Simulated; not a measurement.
# Cd4Rh2, revPBE: a self-consistent calculation at fixed positions

Program: an electronic-structure code (development build), plane waves with its own PAW datasets. The cell is a known structure type with other elements put in, at an estimated volume. It was generated, and needn't be a real material.

## Input

Lengths are in Å, energies in eV and positions fractional. Keys for the starting density, mixing and convergence are left out.

```yaml
crystal:
  lattice:
    - [-2.316278, 3.766872, 3.949072]
    - [4.632557, 0.0, 0.0]
    - [2.316278, 3.766872, -3.949072]
  atoms:
    - { symbol: Cd, position: [0.88, 0.33, 0.22] }
    - { symbol: Cd, position: [0.28, 0.33, 0.62] }
    - { symbol: Cd, position: [0.12, 0.67, 0.78] }
    - { symbol: Cd, position: [0.72, 0.67, 0.38] }
    - { symbol: Rh, position: [0.31, 0.06, 0.19] }
    - { symbol: Rh, position: [0.69, 0.94, 0.81] }
kpoints:
  mp_grid: { grid: [4, 5, 4], shift: [0.5, 0.5, 0.5] }
magnetization:
  spin_polarized: false
scf:
  occupations: { method: fermi_dirac }
  lower_state_search: "off"
hamiltonian:
  pseudopotentials: { kind: paw }
  xc: revpbe
basis:
  ecutwfc: 420
```

## Result

- Free energy: -45854.8687 eV per cell, -7642.4781 eV per atom (its zero depends on the PAW datasets)
- Energy extrapolated to zero smearing: -45854.7906 eV per cell
- Valence electrons: 114
- k-points at the start of the run: 26
- Spin: not polarised

Electrons near each atom are the smooth valence density's integral over a sphere (radii in Å: Cd 1.40, Rh 1.40). The spheres may overlap, only waves up to 11 Å⁻¹ are summed, and the values aren't ionic charges.

| Atom | Electrons |
|---|---|
| Cd 1 | 18.74 |
| Cd 2 | 18.74 |
| Cd 3 | 18.74 |
| Cd 4 | 18.74 |
| Rh 5 | 15.75 |
| Rh 6 | 15.75 |

Long-wave Fourier components of the smooth valence density, as its integral over the cell times exp(-iG·r), in electrons:

| h k l | d, Å | Re | Im |
|---|---|---|---|
| 0 0 1 | 5.451 | -8.05 | 0.00 |
| 1 0 0 | 5.451 | 8.05 | 0.00 |
| 1 -1 -1 | 3.996 | -6.11 | 0.00 |
| 0 1 0 | 3.996 | -6.11 | 0.00 |
| 1 0 -1 | 3.949 | -14.7 | 0.00 |
| 1 0 1 | 3.767 | 24.3 | 0.00 |
| 0 1 -1 | 2.791 | 27.0 | 0.00 |
| 1 1 0 | 2.791 | -27.0 | 0.00 |
| 1 -1 -2 | 2.791 | 27.0 | 0.00 |
| 2 -1 -1 | 2.791 | -27.0 | 0.00 |
| 0 1 2 | 2.741 | -37.9 | 0.00 |
| 1 1 1 | 2.741 | -37.9 | 0.00 |
| 1 -1 1 | 2.741 | -37.9 | 0.00 |
| 2 -1 0 | 2.741 | -37.9 | 0.00 |

This state isn't known to be the ground state.
